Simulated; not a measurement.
# Cl6TeRb2, r2SCAN: a self-consistent calculation at fixed positions

Program: an electronic-structure code (development build), plane waves with its own PAW datasets. The cell is a known structure type with other elements put in, then strained and with its atoms displaced. It was generated, and needn't be a real material.

## Input

Lengths are in Å, energies in eV and positions fractional. Keys for the starting density, mixing and convergence are left out.

```yaml
crystal:
  lattice:
    - [-0.002409, 5.141202, 5.140891]
    - [5.14193, -0.002429, 5.140911]
    - [5.141781, 5.141072, -0.00228]
  atoms:
    - { symbol: Cl, position: [0.732338, 0.262477, 0.276968] }
    - { symbol: Cl, position: [0.223681, 0.799674, 0.233811] }
    - { symbol: Cl, position: [0.25179, 0.789269, 0.744358] }
    - { symbol: Cl, position: [0.737758, 0.283428, 0.699086] }
    - { symbol: Cl, position: [0.263981, 0.225567, 0.777808] }
    - { symbol: Cl, position: [0.777441, 0.752754, 0.221315] }
    - { symbol: Te, position: [0.933012, 0.026895, 0.999701] }
    - { symbol: Rb, position: [0.262477, 0.286766, 0.189237] }
    - { symbol: Rb, position: [0.722962, 0.812126, 0.748572] }
kpoints:
  mp_grid: { grid: [3, 3, 3], shift: [0.0, 0.0, 0.0] }
magnetization:
  spin_polarized: false
scf:
  occupations: { method: methfessel_paxton, width: 0.0735 }
  lower_state_search: "off"
hamiltonian:
  pseudopotentials: { kind: paw }
  xc: r2scan
basis:
  ecutwfc: 500
```

## Result

- Free energy: -20063.9801 eV per cell, -2229.3311 eV per atom (its zero depends on the PAW datasets)
- Energy extrapolated to zero smearing: -20063.9801 eV per cell
- Valence electrons: 76
- k-points at the start of the run: 14
- Spin: not polarised

Electrons near each atom are the smooth valence density's integral over a sphere (radii in Å: Cl 1.28, Te 1.40, Rb 1.40). The spheres may overlap, only waves up to 11 Å⁻¹ are summed, and the values aren't ionic charges.

| Atom | Electrons |
|---|---|
| Cl 1 | 6.17 |
| Cl 2 | 6.17 |
| Cl 3 | 6.18 |
| Cl 4 | 6.18 |
| Cl 5 | 6.20 |
| Cl 6 | 6.30 |
| Te 7 | 13.85 |
| Rb 8 | 7.44 |
| Rb 9 | 7.45 |

Long-wave Fourier components of the smooth valence density, as the integral over the cell of the density times exp(-iG·r), in electrons:

| h k l | d, Å | Re | Im |
|---|---|---|---|
| 0 1 0 | 5.939 | 16.8 | -2.98 |
| 1 0 0 | 5.939 | 10.7 | 4.99 |
| 0 0 1 | 5.939 | 15.5 | 0.49 |
| 1 1 1 | 5.935 | 9.41 | 2.97 |
| 0 1 1 | 5.143 | 11.1 | 2.12 |
| 1 0 1 | 5.142 | 10.4 | -3.20 |
| 1 1 0 | 5.142 | 10.7 | 4.48 |
| 1 -1 0 | 3.637 | 10.0 | 2.58 |
| 1 0 -1 | 3.637 | 10.8 | 2.22 |
| 0 1 -1 | 3.637 | 11.6 | -4.13 |
| 1 1 2 | 3.635 | 11.5 | 3.16 |
| 1 2 1 | 3.635 | 11.3 | -1.61 |
| 2 1 1 | 3.635 | 9.83 | 5.28 |
| 1 -1 -1 | 3.102 | 14.1 | 5.97 |

This state isn't known to be the ground state.
